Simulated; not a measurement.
# Ir3V, revPBE: a self-consistent calculation at fixed positions

Program: an electronic-structure code (development build), plane waves with its own PAW datasets. The cell is a known structure type with other elements put in, at an estimated volume. It was generated, and needn't be a real material.

## Input

Lengths are in Å, energies in eV and positions fractional. Keys for the starting density, mixing and convergence are left out.

```yaml
crystal:
  lattice:
    - [3.85130085, 0.0, 0.0]
    - [0.0, 3.85130085, 0.0]
    - [0.0, 0.0, 3.85130085]
  atoms:
    - { symbol: Ir, position: [0.0, 0.5, 0.5] }
    - { symbol: Ir, position: [0.5, 0.0, 0.5] }
    - { symbol: Ir, position: [0.5, 0.5, 0.0] }
    - { symbol: V, position: [0.0, 0.0, 0.0] }
kpoints:
  mp_grid: { grid: [5, 5, 5], shift: [0.5, 0.5, 0.5] }
magnetization:
  spin_polarized: false
scf:
  occupations: { method: fermi_dirac }
  lower_state_search: "off"
hamiltonian:
  pseudopotentials: { kind: paw }
  xc: revpbe
basis:
  ecutwfc: 420
```

## Result

- Free energy: -38752.1539 eV per cell, -9688.0385 eV per atom (its zero depends on the PAW datasets)
- Energy extrapolated to zero smearing: -38752.1110 eV per cell
- Valence electrons: 64
- k-points at the start of the run: 10
- Spin: not polarised

Electrons near each atom are the smooth valence density's integral over a sphere (radii in Å: Ir 1.40, V 1.40). The spheres may overlap, only waves up to 11 Å⁻¹ are summed, and the values aren't ionic charges.

| Atom | Electrons |
|---|---|
| Ir 1 | 16.17 |
| Ir 2 | 16.17 |
| Ir 3 | 16.17 |
| V 4 | 12.40 |

Long-wave Fourier components of the smooth valence density, as its integral over the cell times exp(-iG·r), in electrons:

| h k l | d, Å | Re | Im |
|---|---|---|---|
| 0 0 1 | 3.851 | -2.42 | 0.00 |
| 0 1 0 | 3.851 | -2.42 | 0.00 |
| 1 0 0 | 3.851 | -2.42 | 0.00 |
| 0 1 1 | 2.723 | -1.27 | 0.00 |
| 0 1 -1 | 2.723 | -1.27 | 0.00 |
| 1 0 1 | 2.723 | -1.27 | 0.00 |
| 1 0 -1 | 2.723 | -1.27 | 0.00 |
| 1 1 0 | 2.723 | -1.27 | 0.00 |
| 1 -1 0 | 2.723 | -1.27 | 0.00 |
| 1 1 1 | 2.224 | 26.6 | 0.00 |
| 1 1 -1 | 2.224 | 26.6 | 0.00 |
| 1 -1 1 | 2.224 | 26.6 | 0.00 |
| 1 -1 -1 | 2.224 | 26.6 | 0.00 |
| 0 0 2 | 1.926 | 21.2 | 0.00 |

This state isn't known to be the ground state.
